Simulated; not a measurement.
# Ni4Cl4O4, PBE: a self-consistent calculation at fixed positions

Program: an electronic-structure code (development build), plane waves with its own PAW datasets. The cell is a known structure type with other elements put in, at an estimated volume. It was generated, and needn't be a real material.

## Input

Lengths are in Å, energies in eV and positions fractional. Keys for the starting density, mixing and convergence are left out.

```yaml
crystal:
  lattice:
    - [3.70090548, 3.23094894, 0.0]
    - [3.70090548, -3.23094894, 0.0]
    - [0.0, 0.0, 7.74448739]
  atoms:
    - { symbol: Ni, position: [0.25, 0.75, 0.1148], spin: 2.0 }
    - { symbol: Ni, position: [0.75, 0.25, 0.1148], spin: -2.0 }
    - { symbol: Ni, position: [0.25, 0.25, 0.8852], spin: 2.0 }
    - { symbol: Ni, position: [0.75, 0.75, 0.8852], spin: -2.0 }
    - { symbol: Cl, position: [0.0, 0.0, 0.3279] }
    - { symbol: Cl, position: [0.5, 0.5, 0.3279] }
    - { symbol: Cl, position: [0.0, 0.5, 0.6721] }
    - { symbol: Cl, position: [0.5, 0.0, 0.6721] }
    - { symbol: O, position: [0.0, 0.0, 0.9542] }
    - { symbol: O, position: [0.5, 0.5, 0.9542] }
    - { symbol: O, position: [0.0, 0.5, 0.0458] }
    - { symbol: O, position: [0.5, 0.0, 0.0458] }
kpoints:
  mp_grid: { grid: [4, 4, 3], shift: [0.0, 0.0, 0.5] }
magnetization:
  spin_polarized: true
scf:
  occupations: { method: fermi_dirac }
hamiltonian:
  pseudopotentials: { kind: paw }
  xc: pbe
basis:
  ecutwfc: 420
```

## Result

- Free energy: -29944.2373 eV per cell, -2495.3531 eV per atom (its zero depends on the PAW datasets)
- Energy extrapolated to zero smearing: -29944.1107 eV per cell
- Valence electrons: 124
- k-points at the start of the run: 20
- Spin: collinear
- Total spin moment of the cell: about 0.0 μB

Electrons near each atom are the smooth valence density's integral over a sphere (radii in Å: Ni 1.38, Cl 1.28, O 0.95). The spheres may overlap, only waves up to 11 Å⁻¹ are summed, and the values aren't ionic charges. The spin moments are the program's own, from other spheres that don't overlap.

| Atom | Electrons | Spin moment, μB |
|---|---|---|
| Ni 1 | 18.05 | 0.69 |
| Ni 2 | 18.05 | -0.69 |
| Ni 3 | 18.05 | 0.69 |
| Ni 4 | 18.05 | -0.69 |
| Cl 5 | 6.17 | 0.00 |
| Cl 6 | 6.17 | 0.00 |
| Cl 7 | 6.17 | 0.00 |
| Cl 8 | 6.17 | 0.00 |
| O 9 | 5.62 | 0.00 |
| O 10 | 5.62 | 0.00 |
| O 11 | 5.62 | 0.00 |
| O 12 | 5.62 | 0.00 |

Long-wave Fourier components of the smooth valence density, as its integral over the cell times exp(-iG·r), in electrons:

| h k l | d, Å | Re | Im |
|---|---|---|---|
| 0 0 1 | 7.745 | 61.2 | 0.00 |
| 0 0 2 | 3.872 | 13.8 | 0.00 |
| 1 1 1 | 3.339 | 0.00 | -45.8 |
| 1 1 -1 | 3.339 | 0.00 | 45.8 |
| 1 -1 1 | 2.982 | 0.00 | 28.1 |
| 1 -1 -1 | 2.982 | 0.00 | -28.1 |
| 1 1 2 | 2.675 | 0.00 | -32.2 |
| 1 1 -2 | 2.675 | 0.00 | 32.2 |
| 0 0 3 | 2.582 | -6.76 | 0.00 |
| 1 -1 2 | 2.481 | 0.00 | 64.8 |
| 1 -1 -2 | 2.481 | 0.00 | -64.8 |
| 2 0 0 | 2.434 | -23.6 | 0.00 |
| 0 2 0 | 2.434 | -23.6 | 0.00 |
| 2 0 1 | 2.322 | -25.4 | 0.00 |

This state isn't known to be the ground state.
